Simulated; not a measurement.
# Tl3SbS3, PBE: a self-consistent calculation at fixed positions

Program: an electronic-structure code (development build), plane waves with its own PAW datasets. The cell is a known structure type with other elements put in, at an estimated volume. It was generated, and needn't be a real material.

## Input

Lengths are in Å, energies in eV and positions fractional. Keys for the starting density, mixing and convergence are left out.

```yaml
crystal:
  lattice:
    - [6.107656, 0.0, 0.0]
    - [-1.670172, 5.874857, 0.0]
    - [-1.670172, -2.21117, 5.442859]
  atoms:
    - { symbol: Tl, position: [0.9957, 0.9957, 0.6088] }
    - { symbol: Tl, position: [0.6088, 0.9957, 0.9957] }
    - { symbol: Tl, position: [0.9957, 0.6088, 0.9957] }
    - { symbol: Sb, position: [0.4458, 0.4458, 0.4458] }
    - { symbol: S, position: [0.431, 0.431, 0.067] }
    - { symbol: S, position: [0.067, 0.431, 0.431] }
    - { symbol: S, position: [0.431, 0.067, 0.431] }
kpoints:
  mp_grid: { grid: [4, 4, 4], shift: [0.0, 0.0, 0.0] }
magnetization:
  spin_polarized: false
scf:
  occupations: { method: gaussian, width: 0.0107 }
  lower_state_search: "off"
hamiltonian:
  pseudopotentials: { kind: paw }
  xc: pbe
basis:
  ecutwfc: 420
```

## Result

- Free energy: -43524.7486 eV per cell, -6217.8212 eV per atom (its zero depends on the PAW datasets)
- Energy extrapolated to zero smearing: -43524.7486 eV per cell
- Valence electrons: 72
- k-points at the start of the run: 13
- Spin: not polarised

Electrons near each atom are the smooth valence density's integral over a sphere (radii in Å: Tl 1.40, Sb 1.40, S 1.32). The spheres may overlap, only waves up to 11 Å⁻¹ are summed, and the values aren't ionic charges.

| Atom | Electrons |
|---|---|
| Tl 1 | 11.15 |
| Tl 2 | 11.15 |
| Tl 3 | 11.15 |
| Sb 4 | 13.48 |
| S 5 | 5.38 |
| S 6 | 5.38 |
| S 7 | 5.38 |

Long-wave Fourier components of the smooth valence density, as its integral over the cell times exp(-iG·r), in electrons:

| h k l | d, Å | Re | Im |
|---|---|---|---|
| 1 0 0 | 5.443 | -3.23 | -2.87 |
| 0 0 1 | 5.443 | -3.23 | -2.87 |
| 0 1 0 | 5.443 | -3.23 | -2.87 |
| 1 -1 0 | 4.874 | 5.34 | 0.00 |
| 0 1 -1 | 4.874 | 5.34 | 0.00 |
| 1 0 -1 | 4.874 | 5.34 | 0.00 |
| 1 1 -1 | 3.631 | -21.1 | 2.03 |
| 1 -1 1 | 3.631 | -21.1 | 2.03 |
| 1 -1 -1 | 3.631 | -21.1 | -2.03 |
| 1 1 0 | 3.280 | -1.32 | 17.7 |
| 1 0 1 | 3.280 | -1.32 | 17.7 |
| 0 1 1 | 3.280 | -1.32 | 17.7 |
| 2 -1 0 | 2.912 | -7.56 | -9.92 |
| 2 0 -1 | 2.912 | -7.56 | -9.92 |

This state isn't known to be the ground state.
